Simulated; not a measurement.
# Cl4Zn2, PBE: a self-consistent calculation at fixed positions

Program: an electronic-structure code (development build), plane waves with its own PAW datasets. The cell matches entry 1538449 of the Crystallography Open Database, at 0.997 times its volume per atom.

## Input

Lengths are in Å, energies in eV and positions fractional. Keys for the starting density, mixing and convergence are left out.

```yaml
crystal:
  lattice:
    - [-2.69610486, 2.69610486, 5.15945966]
    - [2.69610486, -2.69610486, 5.15945966]
    - [2.69610486, 2.69610486, -5.15945966]
  atoms:
    - { symbol: Cl, position: [0.375, 0.375, 0.5] }
    - { symbol: Cl, position: [0.625, 0.125, 0.0] }
    - { symbol: Cl, position: [0.875, 0.875, 0.5] }
    - { symbol: Cl, position: [0.125, 0.625, 0.0] }
    - { symbol: Zn, position: [0.0, 0.0, 0.0] }
    - { symbol: Zn, position: [0.75, 0.25, 0.5] }
kpoints:
  mp_grid: { grid: [4, 4, 5], shift: [0.5, 0.5, 0.5] }
magnetization:
  spin_polarized: false
scf:
  occupations: { method: fermi_dirac, width: 0.0221 }
  lower_state_search: "off"
hamiltonian:
  pseudopotentials: { kind: paw }
  xc: pbe
basis:
  ecutwfc: 420
```

## Result

- Free energy: -10962.9093 eV per cell, -1827.1515 eV per atom (its zero depends on the PAW datasets)
- Energy extrapolated to zero smearing: -10962.9093 eV per cell
- Valence electrons: 52
- k-points at the start of the run: 26
- Spin: not polarised

Electrons near each atom are the smooth valence density's integral over a sphere (radii in Å: Cl 1.28, Zn 1.40). The spheres may overlap, only waves up to 11 Å⁻¹ are summed, and the values aren't ionic charges.

| Atom | Electrons |
|---|---|
| Cl 1 | 6.24 |
| Cl 2 | 6.24 |
| Cl 3 | 6.24 |
| Cl 4 | 6.24 |
| Zn 5 | 11.37 |
| Zn 6 | 11.37 |

Long-wave Fourier components of the smooth valence density, as its integral over the cell times exp(-iG·r), in electrons:

| h k l | d, Å | Re | Im |
|---|---|---|---|
| 0 1 0 | 4.779 | 10.0 | -10.0 |
| 0 1 -1 | 4.779 | 10.0 | 10.0 |
| 1 0 0 | 4.779 | 10.0 | 10.0 |
| 1 0 -1 | 4.779 | 10.0 | -10.0 |
| 0 2 -1 | 3.066 | 17.0 | -14.5 |
| 1 1 0 | 3.066 | 17.0 | 14.5 |
| 1 1 -2 | 3.066 | 17.0 | 14.5 |
| 2 0 -1 | 3.066 | 17.0 | -14.5 |
| 1 2 -2 | 2.900 | 8.12 | -8.12 |
| 1 2 -1 | 2.900 | 8.12 | 8.12 |
| 2 1 -2 | 2.900 | 8.12 | 8.12 |
| 2 1 -1 | 2.900 | 8.12 | -8.12 |
| 1 -1 1 | 2.696 | 4.04 | 0.00 |
| 1 -1 -1 | 2.696 | 4.04 | 0.00 |

This state isn't known to be the ground state.
